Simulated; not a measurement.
# F6CrCs2, PBEsol +U: a self-consistent calculation at fixed positions

Program: an electronic-structure code (development build), plane waves with its own PAW datasets. The cell is strained, with displaced atoms. It was generated, and needn't be a real material.

## Input

Lengths are in Å, energies in eV and positions fractional. Keys for the starting density, mixing and convergence are left out.

```yaml
crystal:
  lattice:
    - [0.118651, 4.561265, 4.611428]
    - [4.621372, 0.173694, 4.556385]
    - [4.73805, 4.6229, 0.057016]
  atoms:
    - { symbol: F, position: [0.799113, 0.21825, 0.173077] }
    - { symbol: F, position: [0.251303, 0.774434, 0.198137] }
    - { symbol: F, position: [0.179199, 0.80023, 0.831799] }
    - { symbol: F, position: [0.786727, 0.194152, 0.822097] }
    - { symbol: F, position: [0.205994, 0.180728, 0.836633] }
    - { symbol: F, position: [0.803884, 0.788574, 0.182052] }
    - { symbol: Cr, position: [0.001683, 0.974806, 0.015127] }
    - { symbol: Cs, position: [0.200539, 0.273367, 0.232951] }
    - { symbol: Cs, position: [0.739942, 0.756119, 0.749331] }
kpoints:
  mp_grid: { grid: [4, 4, 4], shift: [0.5, 0.0, 0.5] }
magnetization:
  spin_polarized: true
scf:
  occupations: { method: fermi_dirac }
hamiltonian:
  pseudopotentials: { kind: paw }
  xc: pbesol
  hubbard:
    projectors: all-electron-ortho-atomic
    sites: [{ species: Cr, l: d, u_eff: 1.11 }]
    double_counting: amf
basis:
  ecutwfc: 420
```

## Result

- Free energy: -19330.9267 eV per cell, -2147.8807 eV per atom (its zero depends on the PAW datasets)
- Energy extrapolated to zero smearing: -19330.8952 eV per cell
- Valence electrons: 74
- k-points at the start of the run: 32
- Spin: collinear
- Total spin moment of the cell: about 2.0 μB

Electrons near each atom are the smooth valence density's integral over a sphere (radii in Å: F 0.96, Cr 1.40, Cs 1.40). The spheres may overlap, only waves up to 11 Å⁻¹ are summed, and the values aren't ionic charges. The spin moments are the program's own, from other spheres that don't overlap.

| Atom | Electrons | Spin moment, μB |
|---|---|---|
| F 1 | 6.69 | 0.01 |
| F 2 | 6.66 | 0.03 |
| F 3 | 6.79 | 0.03 |
| F 4 | 6.70 | 0.03 |
| F 5 | 6.69 | 0.01 |
| F 6 | 6.73 | 0.02 |
| Cr 7 | 15.65 | 1.39 |
| Cs 8 | 6.69 | 0.00 |
| Cs 9 | 6.68 | 0.00 |

Eigenvalues of the Hubbard occupation matrices (spin up; spin down):

- Cr 7 3d: 0.33 0.34 0.35 0.92 0.96; 0.17 0.19 0.23 0.30 0.32

Long-wave Fourier components of the smooth valence density, as its integral over the cell times exp(-iG·r), in electrons:

| h k l | d, Å | Re | Im |
|---|---|---|---|
| 1 1 1 | 5.399 | 20.5 | -0.04 |
| 0 0 1 | 5.309 | 29.7 | -1.91 |
| 1 0 0 | 5.216 | 23.3 | 0.17 |
| 0 1 0 | 5.130 | 21.7 | 2.32 |
| 0 1 1 | 4.616 | 16.5 | 2.69 |
| 1 1 0 | 4.554 | 15.6 | -0.19 |
| 1 0 1 | 4.500 | 14.9 | -2.08 |
| 1 1 2 | 3.308 | 11.0 | 1.98 |
| 1 0 -1 | 3.243 | 12.1 | 0.27 |
| 2 1 1 | 3.241 | 6.61 | 5.76 |
| 1 2 1 | 3.241 | 8.59 | 2.09 |
| 0 1 -1 | 3.162 | 10.0 | -1.77 |
| 1 -1 0 | 3.142 | 7.35 | -0.05 |
| 1 2 2 | 2.820 | 3.87 | 1.67 |

This state isn't known to be the ground state.
